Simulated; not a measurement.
# NaO3Fe2, PBE0: a self-consistent calculation at fixed positions

Program: an electronic-structure code (development build), plane waves with its own PAW datasets. The cell is strained, with displaced atoms. It was generated, and needn't be a real material.

## Input

Lengths are in Å, energies in eV and positions fractional. Keys for the starting density, mixing and convergence are left out.

```yaml
crystal:
  lattice:
    - [3.09909, -0.080569, 0.037879]
    - [-1.61932, 2.668903, -0.00838]
    - [0.096693, 0.031125, 7.476783]
  atoms:
    - { symbol: Na, position: [0.992847, 0.991982, 0.503124], spin: 0.0 }
    - { symbol: O, position: [0.327912, 0.655979, 0.66422], spin: 0.0 }
    - { symbol: O, position: [0.68282, 0.341943, 0.334314], spin: 0.0 }
    - { symbol: O, position: [0.054014, 0.037673, 0.992733], spin: 0.0 }
    - { symbol: Fe, position: [0.296676, 0.651034, 0.171982], spin: 4.0 }
    - { symbol: Fe, position: [0.672291, 0.328629, 0.831741], spin: 4.0 }
kpoints:
  mp_grid: { grid: [7, 7, 3], shift: [0, 0, 0] }
magnetization:
  spin_polarized: true
scf:
  occupations: { method: fermi_dirac, width: 0.1077 }
hamiltonian:
  pseudopotentials: { kind: paw }
  xc: pbe0
basis:
  ecutwfc: 420
```

## Result

- Free energy: -12147.8250 eV per cell, -2024.6375 eV per atom (its zero depends on the PAW datasets)
- Energy extrapolated to zero smearing: -12147.8241 eV per cell
- Valence electrons: 59
- k-points at the start of the run: 74
- Spin: collinear
- Total spin moment of the cell: about 9.0 μB

Electrons near each atom are the smooth valence density's integral over a sphere (radii in Å: Na 1.40, O 0.95, Fe 1.40). The spheres may overlap, only waves up to 11 Å⁻¹ are summed, and the values aren't ionic charges. The spin moments are the program's own, from other spheres that don't overlap.

| Atom | Electrons | Spin moment, μB |
|---|---|---|
| Na 1 | 9.06 | 0.00 |
| O 2 | 5.69 | 0.34 |
| O 3 | 5.71 | 0.30 |
| O 4 | 5.75 | 0.29 |
| Fe 5 | 15.32 | 3.66 |
| Fe 6 | 15.34 | 3.79 |

Long-wave Fourier components of the smooth valence density, as its integral over the cell times exp(-iG·r), in electrons:

| h k l | d, Å | Re | Im |
|---|---|---|---|
| 0 0 1 | 7.475 | 5.63 | 0.20 |
| 0 0 2 | 3.737 | -6.00 | 0.40 |
| 1 -1 0 | 2.730 | -6.07 | -0.70 |
| 0 1 0 | 2.626 | -5.23 | -1.37 |
| 1 0 0 | 2.607 | -1.28 | -1.70 |
| 1 -1 1 | 2.579 | 2.64 | 0.29 |
| 1 -1 -1 | 2.550 | -14.4 | -1.98 |
| 0 0 3 | 2.492 | -14.4 | 1.71 |
| 0 1 1 | 2.485 | 3.97 | -0.43 |
| 1 0 1 | 2.482 | -14.3 | -3.23 |
| 0 1 -1 | 2.470 | -14.4 | -3.03 |
| 1 0 -1 | 2.442 | 5.56 | -0.31 |
| 1 -1 2 | 2.223 | 34.5 | -0.32 |
| 1 -1 -2 | 2.186 | -1.21 | -0.79 |

This state isn't known to be the ground state. A hybrid can settle in a wrong state on a partly filled d or f shell, so these values are doubtful.
